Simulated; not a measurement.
# P2Ir2Ca, PBE with spin-orbit coupling: a self-consistent calculation at fixed positions

Program: an electronic-structure code (development build), plane waves with its own PAW datasets. The cell is a known structure type with other elements put in, at an estimated volume. It was generated, and needn't be a real material.

## Input

Lengths are in Å, energies in eV and positions fractional. Keys for the starting density, mixing and convergence are left out.

```yaml
crystal:
  lattice:
    - [0.0, 3.697235, 0.0]
    - [3.697235, 0.0, 0.0]
    - [1.848618, 1.848618, -5.889716]
  atoms:
    - { symbol: P, position: [0.3523, 0.3523, 0.2954] }
    - { symbol: P, position: [0.6477, 0.6477, 0.7046] }
    - { symbol: Ir, position: [0.75, 0.25, 0.5], spin: 1, spin_axis: [0.28688, 0.28688, -0.914] }
    - { symbol: Ir, position: [0.25, 0.75, 0.5], spin: 1, spin_axis: [0.28688, 0.28688, -0.914] }
    - { symbol: Ca, position: [0.0, 0.0, 0.0] }
kpoints:
  mp_grid: { grid: [5, 5, 3], shift: [0.0, 0.0, 0.0] }
magnetization:
  noncollinear: true
  spin_orbit: true
scf:
  occupations: { method: cold, width: 0.0211 }
hamiltonian:
  pseudopotentials: { kind: paw_fr }
  xc: pbe
basis:
  ecutwfc: 420
```

## Result

- Free energy: -27264.3372 eV per cell, -5452.8674 eV per atom (its zero depends on the PAW datasets)
- Energy extrapolated to zero smearing: -27264.3371 eV per cell
- Valence electrons: 54
- k-points at the start of the run: 24
- Spin: spinor wavefunctions
- Total spin moment of the cell: about (0.0, 0.0, -0.1) μB

Electrons near each atom are the smooth valence density's integral over a sphere (radii in Å: P 1.39, Ir 1.40, Ca 1.40). The spheres may overlap, only waves up to 11 Å⁻¹ are summed, and the values aren't ionic charges. The spin moments are the program's own, under a smooth weight round each atom that overlaps its neighbours', so an atom can show some of a neighbour's spin and they needn't add up to the total.

| Atom | Electrons | Spin moment (x, y, z), μB |
|---|---|---|
| P 1 | 5.97 | 0.00, 0.00, -0.01 |
| P 2 | 5.97 | 0.00, 0.00, -0.01 |
| Ir 3 | 17.01 | 0.01, 0.01, -0.01 |
| Ir 4 | 17.01 | 0.01, 0.01, -0.01 |
| Ca 5 | 8.46 | 0.01, 0.01, -0.02 |

Long-wave Fourier components of the smooth valence density, as the integral over the cell of the density times exp(-iG·r), in electrons:

| h k l | d, Å | Re | Im |
|---|---|---|---|
| 0 0 1 | 5.890 | -23.1 | 0.00 |
| 0 1 1 | 3.528 | 3.39 | 0.00 |
| 1 0 1 | 3.528 | 3.39 | 0.00 |
| 0 1 0 | 3.528 | 3.40 | 0.00 |
| 1 0 0 | 3.528 | 3.40 | 0.00 |
| 0 0 2 | 2.945 | 22.1 | 0.00 |
| 0 1 2 | 2.692 | 7.62 | 0.00 |
| 1 0 2 | 2.692 | 7.62 | 0.00 |
| 0 1 -1 | 2.692 | 7.62 | 0.00 |
| 1 0 -1 | 2.692 | 7.62 | 0.00 |
| 1 -1 0 | 2.614 | -9.73 | 0.00 |
| 1 1 1 | 2.614 | -9.71 | 0.00 |
| 1 1 2 | 2.389 | 19.2 | 0.00 |
| 1 -1 1 | 2.389 | 19.2 | 0.00 |

This state isn't known to be the ground state.
